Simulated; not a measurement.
# Cl4Cr2S4, r2SCAN: a self-consistent calculation at fixed positions

Program: an electronic-structure code (development build), plane waves with its own PAW datasets. The cell is disordered. It was generated, and needn't be a real material.

## Input

Lengths are in Å, energies in eV and positions fractional. Keys for the starting density, mixing and convergence are left out.

```yaml
crystal:
  lattice:
    - [3.341527, -0.324584, 4.479978]
    - [-1.974687, 7.445788, -0.392314]
    - [-2.733048, 0.090565, 5.517728]
  atoms:
    - { symbol: Cl, position: [0.84357, 0.740869, 0.16322] }
    - { symbol: Cl, position: [0.676918, 0.314282, 0.792444] }
    - { symbol: Cl, position: [0.886606, 0.692855, 0.590131] }
    - { symbol: Cl, position: [0.452028, 0.014583, 0.176522] }
    - { symbol: Cr, position: [0.291997, 0.50686, 0.601174] }
    - { symbol: Cr, position: [0.025122, 0.058984, 0.748067] }
    - { symbol: S, position: [0.218435, 0.360831, 0.182107] }
    - { symbol: S, position: [0.613915, 0.035649, 0.553034] }
    - { symbol: S, position: [0.701375, 0.351301, 0.226712] }
    - { symbol: S, position: [0.386351, 0.726571, 0.953974] }
kpoints:
  mp_grid: { grid: [4, 3, 4], shift: [0.0, 0.5, 0.0] }
magnetization:
  spin_polarized: false
scf:
  occupations: { method: fermi_dirac }
  lower_state_search: "off"
hamiltonian:
  pseudopotentials: { kind: paw }
  xc: r2scan
basis:
  ecutwfc: 500
```

## Result

- Free energy: -14710.2388 eV per cell, -1471.0239 eV per atom (its zero depends on the PAW datasets)
- Energy extrapolated to zero smearing: -14710.0130 eV per cell
- Valence electrons: 80
- k-points at the start of the run: 26
- Spin: not polarised

Electrons near each atom are the smooth valence density's integral over a sphere (radii in Å: Cl 1.28, Cr 1.40, S 1.32). The spheres may overlap, only waves up to 11 Å⁻¹ are summed, and the values aren't ionic charges.

| Atom | Electrons |
|---|---|
| Cl 1 | 6.08 |
| Cl 2 | 6.10 |
| Cl 3 | 6.10 |
| Cl 4 | 6.09 |
| Cr 5 | 12.43 |
| Cr 6 | 12.41 |
| S 7 | 4.90 |
| S 8 | 4.89 |
| S 9 | 4.87 |
| S 10 | 4.82 |

Long-wave Fourier components of the smooth valence density, as its integral over the cell times exp(-iG·r), in electrons:

| h k l | d, Å | Re | Im |
|---|---|---|---|
| 0 1 0 | 7.277 | -1.73 | -2.41 |
| 0 0 1 | 5.354 | -5.02 | 11.6 |
| 1 0 1 | 4.940 | 1.94 | 12.5 |
| 0 1 1 | 4.868 | 9.08 | 2.35 |
| 1 0 0 | 4.729 | 1.10 | -1.86 |
| 1 -1 0 | 4.721 | 5.61 | 4.76 |
| 1 -1 1 | 4.356 | -11.1 | 3.07 |
| 0 1 -1 | 3.912 | 3.33 | -2.44 |
| 1 1 1 | 3.863 | 0.74 | 6.81 |
| 0 2 0 | 3.639 | 9.77 | -4.73 |
| 1 1 0 | 3.485 | 5.12 | 9.03 |
| 1 -2 0 | 3.475 | -0.21 | -8.64 |
| 0 2 1 | 3.385 | -1.14 | 15.1 |
| 1 -2 1 | 3.128 | 3.54 | 18.0 |

This state isn't known to be the ground state.
